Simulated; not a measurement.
# Ge2Cr2Se2, PBE with spin-orbit coupling: a self-consistent calculation at fixed positions

Program: an electronic-structure code (development build), plane waves with its own PAW datasets. The cell is a known structure type with other elements put in, at an estimated volume. It was generated, and needn't be a real material.

## Input

Lengths are in Å, energies in eV and positions fractional. Keys for the starting density, mixing and convergence are left out.

```yaml
crystal:
  lattice:
    - [3.58705388, 0.0, 0.0]
    - [0.0, 3.58705388, 0.0]
    - [0.0, 0.0, 8.01011556]
  atoms:
    - { symbol: Ge, position: [0.0, 0.0, 0.0] }
    - { symbol: Ge, position: [0.5, 0.5, 0.0] }
    - { symbol: Cr, position: [0.0, 0.5, 0.268], spin: 3, spin_axis: [0.0, 0.0, 1.0] }
    - { symbol: Cr, position: [0.5, 0.0, 0.732], spin: -3, spin_axis: [0.0, 0.0, 1.0] }
    - { symbol: Se, position: [0.0, 0.5, 0.618] }
    - { symbol: Se, position: [0.5, 0.0, 0.382] }
kpoints:
  mp_grid: { grid: [5, 5, 3], shift: [0.0, 0.0, 0.0] }
magnetization:
  noncollinear: true
  spin_orbit: true
scf:
  occupations: { method: fermi_dirac }
hamiltonian:
  pseudopotentials: { kind: paw_fr }
  xc: pbe
total_charge: 2
basis:
  ecutwfc: 420
```

## Result

- Free energy: -26309.7948 eV per cell, -4384.9658 eV per atom (its zero depends on the PAW datasets)
- Energy extrapolated to zero smearing: -26309.7471 eV per cell
- Valence electrons: 86
- k-points at the start of the run: 13
- Spin: spinor wavefunctions
- Total spin moment of the cell: about (0.0, 0.0, 0.0) μB

Electrons near each atom are the smooth valence density's integral over a sphere (radii in Å: Ge 1.40, Cr 1.40, Se 1.40). The spheres may overlap, only waves up to 11 Å⁻¹ are summed, and the values aren't ionic charges. The spin moments are the program's own, under a smooth weight round each atom that overlaps its neighbours', so an atom can show some of a neighbour's spin and they needn't add up to the total.

| Atom | Electrons | Spin moment (x, y, z), μB |
|---|---|---|
| Ge 1 | 12.89 | 0.00, 0.00, 0.00 |
| Ge 2 | 12.89 | 0.00, 0.00, 0.00 |
| Cr 3 | 12.80 | 0.00, 0.00, 2.60 |
| Cr 4 | 12.80 | 0.00, 0.00, -2.60 |
| Se 5 | 14.72 | 0.00, 0.00, 0.10 |
| Se 6 | 14.72 | 0.00, 0.00, -0.10 |

Long-wave Fourier components of the smooth valence density, as its integral over the cell times exp(-iG·r), in electrons:

| h k l | d, Å | Re | Im |
|---|---|---|---|
| 0 0 1 | 8.010 | 1.12 | 0.00 |
| 0 0 2 | 4.005 | 3.10 | 0.00 |
| 0 1 1 | 3.274 | 0.00 | 4.09 |
| 0 1 -1 | 3.274 | 0.00 | -4.09 |
| 1 0 1 | 3.274 | 0.00 | -4.09 |
| 1 0 -1 | 3.274 | 0.00 | 4.09 |
| 0 1 2 | 2.672 | 0.00 | 16.1 |
| 0 1 -2 | 2.672 | 0.00 | -16.1 |
| 1 0 2 | 2.672 | 0.00 | -16.1 |
| 1 0 -2 | 2.672 | 0.00 | 16.1 |
| 0 0 3 | 2.670 | 35.7 | 0.00 |
| 1 1 0 | 2.536 | -18.3 | 0.00 |
| 1 -1 0 | 2.536 | -18.3 | 0.00 |
| 1 1 1 | 2.418 | 32.1 | 0.00 |

This state isn't known to be the ground state.
